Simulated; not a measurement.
# NbF6Zr, a composed functional: a self-consistent calculation at fixed positions

Program: an electronic-structure code (development build), plane waves with its own PAW datasets. The cell is a known structure type with other elements put in, at an estimated volume. It was generated, and needn't be a real material.

## Input

Lengths are in Å, energies in eV and positions fractional. Keys for the starting density, mixing and convergence are left out.

```yaml
crystal:
  lattice:
    - [0.0, 4.150042, 4.150042]
    - [4.150042, 0.0, 4.150042]
    - [4.150042, 4.150042, 0.0]
  atoms:
    - { symbol: Nb, position: [0.5, 0.5, 0.5] }
    - { symbol: F, position: [0.24318, 0.24318, 0.75682] }
    - { symbol: F, position: [0.75682, 0.75682, 0.24318] }
    - { symbol: F, position: [0.75682, 0.24318, 0.24318] }
    - { symbol: F, position: [0.24318, 0.75682, 0.75682] }
    - { symbol: F, position: [0.24318, 0.75682, 0.24318] }
    - { symbol: F, position: [0.75682, 0.24318, 0.75682] }
    - { symbol: Zr, position: [0.0, 0.0, 0.0] }
kpoints:
  mp_grid: { grid: [4, 4, 4], shift: [0.0, 0.0, 0.0] }
magnetization:
  spin_polarized: false
scf:
  occupations: { method: fermi_dirac }
  lower_state_search: "off"
hamiltonian:
  pseudopotentials: { kind: paw }
  xc: { exchange: rpbe, correlation: vwn5 }
basis:
  ecutwfc: 420
```

## Result

- Free energy: -13768.6073 eV per cell, -1721.0759 eV per atom (its zero depends on the PAW datasets)
- Energy extrapolated to zero smearing: -13768.4736 eV per cell
- Valence electrons: 67
- k-points at the start of the run: 8
- Spin: not polarised

Electrons near each atom are the smooth valence density's integral over a sphere (radii in Å: Nb 1.40, F 0.96, Zr 1.40). The spheres may overlap, only waves up to 11 Å⁻¹ are summed, and the values aren't ionic charges.

| Atom | Electrons |
|---|---|
| Nb 1 | 11.35 |
| F 2 | 6.79 |
| F 3 | 6.79 |
| F 4 | 6.79 |
| F 5 | 6.79 |
| F 6 | 6.79 |
| F 7 | 6.79 |
| Zr 8 | 10.54 |

Long-wave Fourier components of the smooth valence density, as its integral over the cell times exp(-iG·r), in electrons:

| h k l | d, Å | Re | Im |
|---|---|---|---|
| 0 0 1 | 4.792 | 0.53 | 0.00 |
| 0 1 0 | 4.792 | 0.53 | 0.00 |
| 1 0 0 | 4.792 | 0.53 | 0.00 |
| 1 1 1 | 4.792 | 0.53 | 0.00 |
| 0 1 1 | 4.150 | 29.1 | 0.00 |
| 1 0 1 | 4.150 | 29.1 | 0.00 |
| 1 1 0 | 4.150 | 29.1 | 0.00 |
| 0 1 -1 | 2.934 | 1.58 | 0.00 |
| 1 0 -1 | 2.934 | 1.58 | 0.00 |
| 1 1 2 | 2.934 | 1.58 | 0.00 |
| 1 2 1 | 2.934 | 1.58 | 0.00 |
| 1 -1 0 | 2.934 | 1.58 | 0.00 |
| 2 1 1 | 2.934 | 1.58 | 0.00 |
| 1 2 2 | 2.503 | -1.21 | 0.00 |

This state isn't known to be the ground state.
